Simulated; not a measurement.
# Ag3Tb3Ge3, a composed functional: a self-consistent calculation at fixed positions

Program: an electronic-structure code (development build), plane waves with its own PAW datasets. The cell is a crystal's, with a point defect. It was generated, and needn't be a real material.

## Input

Lengths are in Å, energies in eV and positions fractional. Keys for the starting density, mixing and convergence are left out.

```yaml
crystal:
  lattice:
    - [6.837529, -0.021028, 0.02426]
    - [-3.436975, 6.184126, 0.014261]
    - [0.014041, 0.017637, 4.067545]
  atoms:
    - { symbol: Ag, position: [0.998394, 0.005724, 0.979693] }
    - { symbol: Tb, position: [0.592264, 0.006137, 0.999988] }
    - { symbol: Tb, position: [0.403238, 0.407922, 0.969412] }
    - { symbol: Tb, position: [0.007598, 0.58476, 0.00415] }
    - { symbol: Ag, position: [0.233562, 0.992097, 0.483995] }
    - { symbol: Ge, position: [0.74811, 0.75816, 0.502246] }
    - { symbol: Ge, position: [0.004189, 0.251425, 0.470631] }
    - { symbol: Ge, position: [0.330645, 0.668554, 0.503913] }
    - { symbol: Ag, position: [0.679599, 0.347588, 0.486162] }
kpoints:
  mp_grid: { grid: [3, 3, 5], shift: [0.5, 0.5, 0.5] }
magnetization:
  spin_polarized: false
scf:
  occupations: { method: fermi_dirac }
  lower_state_search: "off"
hamiltonian:
  pseudopotentials: { kind: paw }
  xc: { exchange: { pbe: 0.79, b88: 0.21 }, correlation: lyp }
basis:
  ecutwfc: 420
```

## Result

- Free energy: -65476.9350 eV per cell, -7275.2150 eV per atom (its zero depends on the PAW datasets)
- Energy extrapolated to zero smearing: -65476.0935 eV per cell
- Valence electrons: 156
- k-points at the start of the run: 23
- Spin: not polarised

Electrons near each atom are the smooth valence density's integral over a sphere (radii in Å: Ag 1.40, Tb 1.40, Ge 1.40). The spheres may overlap, only waves up to 11 Å⁻¹ are summed, and the values aren't ionic charges.

| Atom | Electrons |
|---|---|
| Ag 1 | 18.46 |
| Tb 2 | 17.02 |
| Tb 3 | 17.02 |
| Tb 4 | 17.03 |
| Ag 5 | 18.30 |
| Ge 6 | 13.06 |
| Ge 7 | 13.10 |
| Ge 8 | 13.27 |
| Ag 9 | 18.38 |

Long-wave Fourier components of the smooth valence density, as its integral over the cell times exp(-iG·r), in electrons:

| h k l | d, Å | Re | Im |
|---|---|---|---|
| 0 1 0 | 6.173 | 7.10 | -4.00 |
| 1 -1 0 | 5.997 | 3.47 | -5.61 |
| 1 0 0 | 5.966 | 6.94 | -1.38 |
| 0 0 1 | 4.067 | -6.40 | -0.20 |
| 1 -2 0 | 3.536 | 13.5 | 2.68 |
| 1 1 0 | 3.517 | 12.9 | 0.08 |
| 2 -1 0 | 3.419 | 7.67 | -5.63 |
| 0 1 1 | 3.410 | 2.15 | -0.85 |
| 0 1 -1 | 3.383 | 5.40 | 0.77 |
| 1 0 1 | 3.377 | 5.95 | -2.69 |
| 1 -1 1 | 3.369 | 3.77 | 12.4 |
| 1 -1 -1 | 3.363 | 5.86 | 2.47 |
| 1 0 -1 | 3.345 | 3.73 | 1.78 |
| 0 2 0 | 3.087 | 18.9 | 4.71 |

A later search on this cell and these settings reached a state 2.6 meV per atom lower, so the state above isn't the ground state.
